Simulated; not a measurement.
# BaMg2LiSi2, a composed functional: a self-consistent calculation at fixed positions

Program: an electronic-structure code (development build), plane waves with its own PAW datasets. The cell is a crystal's, with a point defect. It was generated, and needn't be a real material.

## Input

Lengths are in Å, energies in eV and positions fractional. Keys for the starting density, mixing and convergence are left out.

```yaml
crystal:
  lattice:
    - [2.231926, 3.924256, -0.007542]
    - [-2.13049, 3.865692, 0.048421]
    - [-2.270457, 1.313809, 8.698617]
  atoms:
    - { symbol: Ba, position: [0.068222, 0.952057, 0.980604] }
    - { symbol: Mg, position: [0.910676, 0.280565, 0.608231] }
    - { symbol: Mg, position: [0.156788, 0.693393, 0.424795] }
    - { symbol: Li, position: [0.45779, 0.105545, 0.317392] }
    - { symbol: Si, position: [0.733969, 0.450043, 0.254846] }
    - { symbol: Si, position: [0.264319, 0.567885, 0.720721] }
kpoints:
  mp_grid: { grid: [5, 5, 2], shift: [0.0, 0.0, 0.0] }
magnetization:
  spin_polarized: false
scf:
  occupations: { method: fermi_dirac }
  lower_state_search: "off"
hamiltonian:
  pseudopotentials: { kind: paw }
  xc: { exchange: { rpbe: 0.79, slater: 0.21 }, correlation: pbe }
basis:
  ecutwfc: 420
```

## Result

- Free energy: -11209.0255 eV per cell, -1868.1709 eV per atom (its zero depends on the PAW datasets)
- Energy extrapolated to zero smearing: -11208.9831 eV per cell
- Valence electrons: 41
- k-points at the start of the run: 26
- Spin: not polarised

Electrons near each atom are the smooth valence density's integral over a sphere (radii in Å: Ba 1.40, Mg 1.40, Li 1.40, Si 1.40). The spheres may overlap, only waves up to 11 Å⁻¹ are summed, and the values aren't ionic charges.

| Atom | Electrons |
|---|---|
| Ba 1 | 7.40 |
| Mg 2 | 9.00 |
| Mg 3 | 9.03 |
| Li 4 | 2.89 |
| Si 5 | 3.13 |
| Si 6 | 3.17 |

Long-wave Fourier components of the smooth valence density, as its integral over the cell times exp(-iG·r), in electrons:

| h k l | d, Å | Re | Im |
|---|---|---|---|
| 0 0 1 | 8.661 | -9.14 | 0.11 |
| 0 0 2 | 4.331 | 5.94 | 0.95 |
| 1 1 0 | 3.845 | 12.2 | -0.83 |
| 1 0 0 | 3.798 | 13.0 | -4.94 |
| 1 1 1 | 3.741 | 4.05 | 0.99 |
| 0 1 1 | 3.738 | 13.2 | 0.73 |
| 1 0 -1 | 3.707 | -1.55 | -3.47 |
| 0 1 0 | 3.588 | -1.26 | -0.03 |
| 1 1 -1 | 3.324 | -6.63 | -2.91 |
| 0 1 2 | 3.294 | -8.40 | 6.06 |
| 1 0 1 | 3.287 | -6.84 | 5.44 |
| 1 1 2 | 3.133 | -4.60 | 1.50 |
| 1 0 -2 | 3.118 | -0.57 | -0.69 |
| 0 1 -1 | 3.009 | 0.66 | 1.46 |

This state isn't known to be the ground state.
